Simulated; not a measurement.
# O8Se2Cd2, LDA: a self-consistent calculation at fixed positions

Program: an electronic-structure code (development build), plane waves with its own PAW datasets. The cell is a known structure type with other elements put in, at an estimated volume. It was generated, and needn't be a real material.

## Input

Lengths are in Å, energies in eV and positions fractional. Keys for the starting density, mixing and convergence are left out.

```yaml
crystal:
  lattice:
    - [4.844341, 0.0, 0.0]
    - [0.0, 4.865891, 0.0]
    - [0.0, 0.0, 6.761786]
  atoms:
    - { symbol: O, position: [0.36, 0.6703, 0.0] }
    - { symbol: O, position: [0.64, 0.1703, 0.5] }
    - { symbol: Se, position: [0.6657, 0.7306, 0.0] }
    - { symbol: Se, position: [0.3343, 0.2306, 0.5] }
    - { symbol: O, position: [0.7009, 0.0421, 0.0] }
    - { symbol: O, position: [0.2991, 0.5421, 0.5] }
    - { symbol: Cd, position: [0.14161, 0.25, 0.0] }
    - { symbol: Cd, position: [0.85839, 0.75, 0.5] }
    - { symbol: O, position: [0.8052, 0.6013, 0.1798] }
    - { symbol: O, position: [0.8052, 0.6013, 0.8202] }
    - { symbol: O, position: [0.1948, 0.1013, 0.6798] }
    - { symbol: O, position: [0.1948, 0.1013, 0.3202] }
kpoints:
  mp_grid: { grid: [4, 4, 3], shift: [0.0, 0.5, 0.0] }
magnetization:
  spin_polarized: false
scf:
  occupations: { method: fermi_dirac }
  lower_state_search: "off"
hamiltonian:
  pseudopotentials: { kind: paw }
  xc: lda
basis:
  ecutwfc: 420
```

## Result

- Free energy: -31430.4152 eV per cell, -2619.2013 eV per atom (its zero depends on the PAW datasets)
- Energy extrapolated to zero smearing: -31430.4152 eV per cell
- Valence electrons: 120
- k-points at the start of the run: 12
- Spin: not polarised

Electrons near each atom are the smooth valence density's integral over a sphere (radii in Å: O 0.95, Se 1.40, Cd 1.40). The spheres may overlap, only waves up to 11 Å⁻¹ are summed, and the values aren't ionic charges.

| Atom | Electrons |
|---|---|
| O 1 | 5.99 |
| O 2 | 5.99 |
| Se 3 | 20.66 |
| Se 4 | 20.66 |
| O 5 | 5.95 |
| O 6 | 5.95 |
| Cd 7 | 18.47 |
| Cd 8 | 18.47 |
| O 9 | 5.97 |
| O 10 | 5.97 |
| O 11 | 5.97 |
| O 12 | 5.97 |

Long-wave Fourier components of the smooth valence density, as the integral over the cell of the density times exp(-iG·r), in electrons:

| h k l | d, Å | Re | Im |
|---|---|---|---|
| 1 0 0 | 4.844 | 4.95 | 0.00 |
| 0 1 1 | 3.950 | -5.02 | 4.58 |
| 0 1 -1 | 3.950 | -5.02 | 4.58 |
| 1 0 1 | 3.938 | 0.00 | 6.91 |
| 1 0 -1 | 3.938 | 0.00 | 6.91 |
| 1 1 0 | 3.433 | -43.7 | -4.49 |
| 1 -1 0 | 3.433 | 43.7 | -4.49 |
| 0 0 2 | 3.381 | 58.0 | 0.00 |
| 1 1 1 | 3.061 | -0.73 | -30.6 |
| 1 1 -1 | 3.061 | -0.73 | -30.6 |
| 1 -1 1 | 3.061 | -0.73 | 30.6 |
| 1 -1 -1 | 3.061 | -0.73 | 30.6 |
| 1 0 2 | 2.772 | -5.80 | 0.00 |
| 1 0 -2 | 2.772 | -5.80 | 0.00 |

This state isn't known to be the ground state.
